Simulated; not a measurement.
# Zn2W2O8, PBE with spin-orbit coupling: a self-consistent calculation at fixed positions

Program: an electronic-structure code (development build), plane waves with its own PAW datasets. The cell is strained, with displaced atoms. It was generated, and needn't be a real material.

## Input

Lengths are in Å, energies in eV and positions fractional. Keys for the starting density, mixing and convergence are left out.

```yaml
crystal:
  lattice:
    - [4.70373851, -0.0227087, 0.08892833]
    - [-0.0276795, 5.77184725, 0.00735097]
    - [0.03884224, 0.00659427, 4.98834973]
  atoms:
    - { symbol: Zn, position: [0.49675205, 0.67692791, 0.25066656] }
    - { symbol: Zn, position: [0.49227141, 0.30372162, 0.74897917] }
    - { symbol: W, position: [0.99813124, 0.17532965, 0.24834292] }
    - { symbol: W, position: [0.00079403, 0.82408921, 0.74310955] }
    - { symbol: O, position: [0.25822703, 0.35817023, 0.39345216] }
    - { symbol: O, position: [0.75428985, 0.35069728, 0.12026427] }
    - { symbol: O, position: [0.75767589, 0.64062833, 0.61311218] }
    - { symbol: O, position: [0.24310002, 0.64652801, 0.89360185] }
    - { symbol: O, position: [0.20334866, 0.89284205, 0.46967923] }
    - { symbol: O, position: [0.79771132, 0.8903362, 0.02470895] }
    - { symbol: O, position: [0.79788457, 0.10865208, 0.53022587] }
    - { symbol: O, position: [0.19999189, 0.10694643, 0.98147203] }
kpoints:
  mp_grid: { grid: [4, 3, 4], shift: [0.0, 0.5, 0.5] }
magnetization:
  noncollinear: true
  spin_orbit: true
scf:
  occupations: { method: fermi_dirac, width: 0.0135 }
hamiltonian:
  pseudopotentials: { kind: paw_fr }
  xc: pbe
basis:
  ecutwfc: 420
```

## Result

- Free energy: -31994.9459 eV per cell, -2666.2455 eV per atom (its zero depends on the PAW datasets)
- Energy extrapolated to zero smearing: -31994.9459 eV per cell
- Valence electrons: 100
- k-points at the start of the run: 24
- Spin: spinor wavefunctions, with every site's spin moment under 0.01 μB

Electrons near each atom are the smooth valence density's integral over a sphere (radii in Å: Zn 1.40, W 1.40, O 0.95). The spheres may overlap, only waves up to 11 Å⁻¹ are summed, and the values aren't ionic charges.

| Atom | Electrons |
|---|---|
| Zn 1 | 11.04 |
| Zn 2 | 11.06 |
| W 3 | 15.22 |
| W 4 | 15.19 |
| O 5 | 5.80 |
| O 6 | 5.90 |
| O 7 | 5.87 |
| O 8 | 5.84 |
| O 9 | 6.00 |
| O 10 | 5.95 |
| O 11 | 5.97 |
| O 12 | 6.03 |

Long-wave Fourier components of the smooth valence density, as its integral over the cell times exp(-iG·r), in electrons:

| h k l | d, Å | Re | Im |
|---|---|---|---|
| 0 1 0 | 5.772 | 5.57 | -0.51 |
| 0 0 1 | 4.987 | -0.53 | -0.41 |
| 1 0 0 | 4.703 | 7.17 | -0.63 |
| 0 1 1 | 3.779 | -6.66 | 0.92 |
| 0 1 -1 | 3.768 | 7.27 | -0.84 |
| 1 -1 0 | 3.663 | 19.0 | -0.58 |
| 1 1 0 | 3.629 | 19.2 | 1.09 |
| 1 0 1 | 3.468 | 0.26 | 0.20 |
| 1 0 -1 | 3.377 | 0.19 | -0.44 |
| 1 -1 1 | 2.979 | 27.0 | 0.34 |
| 1 1 1 | 2.966 | -27.9 | -2.47 |
| 1 -1 -1 | 2.926 | -27.3 | 1.07 |
| 1 1 -1 | 2.903 | 27.2 | 1.55 |
| 0 2 0 | 2.886 | -20.2 | -1.47 |

This state isn't known to be the ground state.
